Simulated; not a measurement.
# OsZr, r2SCAN0: a self-consistent calculation at fixed positions

Program: an electronic-structure code (development build), plane waves with its own PAW datasets. The cell is a known structure type with other elements put in, at an estimated volume. It was generated, and needn't be a real material.

## Input

Lengths are in Å, energies in eV and positions fractional. Keys for the starting density, mixing and convergence are left out.

```yaml
crystal:
  lattice:
    - [3.109363, 0.0, 0.0]
    - [0.0, 3.109363, 0.0]
    - [0.0, 0.0, 3.109363]
  atoms:
    - { symbol: Os, position: [0.5, 0.5, 0.5], spin: 1.4 }
    - { symbol: Zr, position: [0.0, 0.0, 0.0], spin: 0.0 }
  symmetry: { detect: false, time_reversal: true }
kpoints:
  mp_grid: { grid: [4, 4, 4], shift: [0, 0, 0] }
magnetization:
  spin_polarized: true
scf:
  occupations: { method: gaussian, width: 0.0186 }
hamiltonian:
  pseudopotentials: { kind: paw }
  xc: r2scan0
basis:
  ecutwfc: 500
```

## Result

The hybrid ran on the mesh above. Its free energy and density were then corrected to a 6×6×6 mesh, by adding the change that an r2SCAN run showed between the two meshes.

- Free energy: -15588.9279 eV per cell, -7794.4640 eV per atom (its zero depends on the PAW datasets)
- Valence electrons: 28
- k-points at the start of the run: 36
- Spin: collinear
- Total spin moment of the cell: about 0.0 μB

Electrons near each atom are the smooth valence density's integral over a sphere (radii in Å: Os 1.40, Zr 1.40). The spheres may overlap, only waves up to 11 Å⁻¹ are summed, and the values aren't ionic charges. The spin moments are the program's own, from other spheres that don't overlap.

| Atom | Electrons | Spin moment, μB |
|---|---|---|
| Os 1 | 15.31 | -0.01 |
| Zr 2 | 10.63 | -0.05 |

Long-wave Fourier components of the smooth valence density, as its integral over the cell times exp(-iG·r), in electrons:

| h k l | d, Å | Re | Im |
|---|---|---|---|
| 0 0 1 | 3.109 | -3.28 | 0.00 |
| 0 1 0 | 3.109 | -3.28 | 0.00 |
| 1 0 0 | 3.109 | -3.28 | 0.00 |
| 0 1 1 | 2.199 | 9.73 | 0.00 |
| 0 1 -1 | 2.199 | 9.73 | 0.00 |
| 1 0 1 | 2.199 | 9.73 | 0.00 |
| 1 0 -1 | 2.199 | 9.73 | 0.00 |
| 1 1 0 | 2.199 | 9.73 | 0.00 |
| 1 -1 0 | 2.199 | 9.73 | 0.00 |
| 1 1 1 | 1.795 | -1.56 | 0.00 |
| 1 1 -1 | 1.795 | -1.56 | 0.00 |
| 1 -1 1 | 1.795 | -1.56 | 0.00 |
| 1 -1 -1 | 1.795 | -1.56 | 0.00 |
| 0 0 2 | 1.555 | 4.35 | 0.00 |

This state isn't known to be the ground state.
